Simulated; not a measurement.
# As2Fe2S6, a composed functional: a self-consistent calculation at fixed positions

Program: an electronic-structure code (development build), plane waves with its own PAW datasets. The cell is disordered. It was generated, and needn't be a real material.

## Input

Lengths are in Å, energies in eV and positions fractional. Keys for the starting density, mixing and convergence are left out.

```yaml
crystal:
  lattice:
    - [5.707744, 0.217713, 0.238574]
    - [0.455973, 6.597691, -0.81536]
    - [-0.34566, -0.540831, 6.24102]
  atoms:
    - { symbol: As, position: [0.764181, 0.166748, 0.541423] }
    - { symbol: As, position: [0.52348, 0.593369, 0.628277] }
    - { symbol: Fe, position: [0.766136, 0.731256, 0.255483] }
    - { symbol: Fe, position: [0.991594, 0.266968, 0.142368] }
    - { symbol: S, position: [0.750903, 0.930244, 0.873573] }
    - { symbol: S, position: [0.346536, 0.173938, 0.789179] }
    - { symbol: S, position: [0.223344, 0.848317, 0.960345] }
    - { symbol: S, position: [0.201601, 0.923899, 0.410486] }
    - { symbol: S, position: [0.000412, 0.500037, 0.788905] }
    - { symbol: S, position: [0.486175, 0.322467, 0.214083] }
kpoints:
  mp_grid: { grid: [3, 3, 3], shift: [0.5, 0.5, 0.0] }
magnetization:
  spin_polarized: false
scf:
  occupations: { method: fermi_dirac, width: 0.0667 }
  lower_state_search: "off"
hamiltonian:
  pseudopotentials: { kind: paw }
  xc:
    exchange: { pbe: { weight: 1.0, kappa: 0.984, mu: 0.208 } }
    correlation: { pbe: { weight: 1.0, beta: 0.0654 } }
basis:
  ecutwfc: 420
```

## Result

- Free energy: -24055.7062 eV per cell, -2405.5706 eV per atom (its zero depends on the PAW datasets)
- Energy extrapolated to zero smearing: -24055.5201 eV per cell
- Valence electrons: 98
- k-points at the start of the run: 14
- Spin: not polarised

Electrons near each atom are the smooth valence density's integral over a sphere (radii in Å: As 1.40, Fe 1.40, S 1.32). The spheres may overlap, only waves up to 11 Å⁻¹ are summed, and the values aren't ionic charges.

| Atom | Electrons |
|---|---|
| As 1 | 13.52 |
| As 2 | 13.48 |
| Fe 3 | 14.77 |
| Fe 4 | 14.82 |
| S 5 | 4.95 |
| S 6 | 4.92 |
| S 7 | 4.90 |
| S 8 | 4.91 |
| S 9 | 4.92 |
| S 10 | 4.95 |

Long-wave Fourier components of the smooth valence density, as its integral over the cell times exp(-iG·r), in electrons:

| h k l | d, Å | Re | Im |
|---|---|---|---|
| 0 1 0 | 6.481 | -0.84 | -4.67 |
| 0 0 1 | 6.133 | -6.05 | -6.05 |
| 1 0 0 | 5.688 | 3.51 | 21.2 |
| 0 1 -1 | 5.012 | 1.69 | 0.01 |
| 1 1 0 | 4.503 | 4.06 | -13.2 |
| 1 0 1 | 4.180 | 22.7 | -26.0 |
| 1 0 -1 | 4.161 | 6.14 | 3.48 |
| 1 -1 0 | 4.078 | 9.87 | 12.2 |
| 0 1 1 | 4.050 | 0.75 | -4.35 |
| 1 1 -1 | 3.905 | -11.0 | -15.8 |
| 1 -1 1 | 3.631 | -2.16 | -8.64 |
| 1 1 1 | 3.406 | -22.1 | 8.71 |
| 0 2 0 | 3.241 | -22.1 | -11.6 |
| 1 -1 -1 | 3.202 | 0.34 | 7.34 |

This state isn't known to be the ground state.
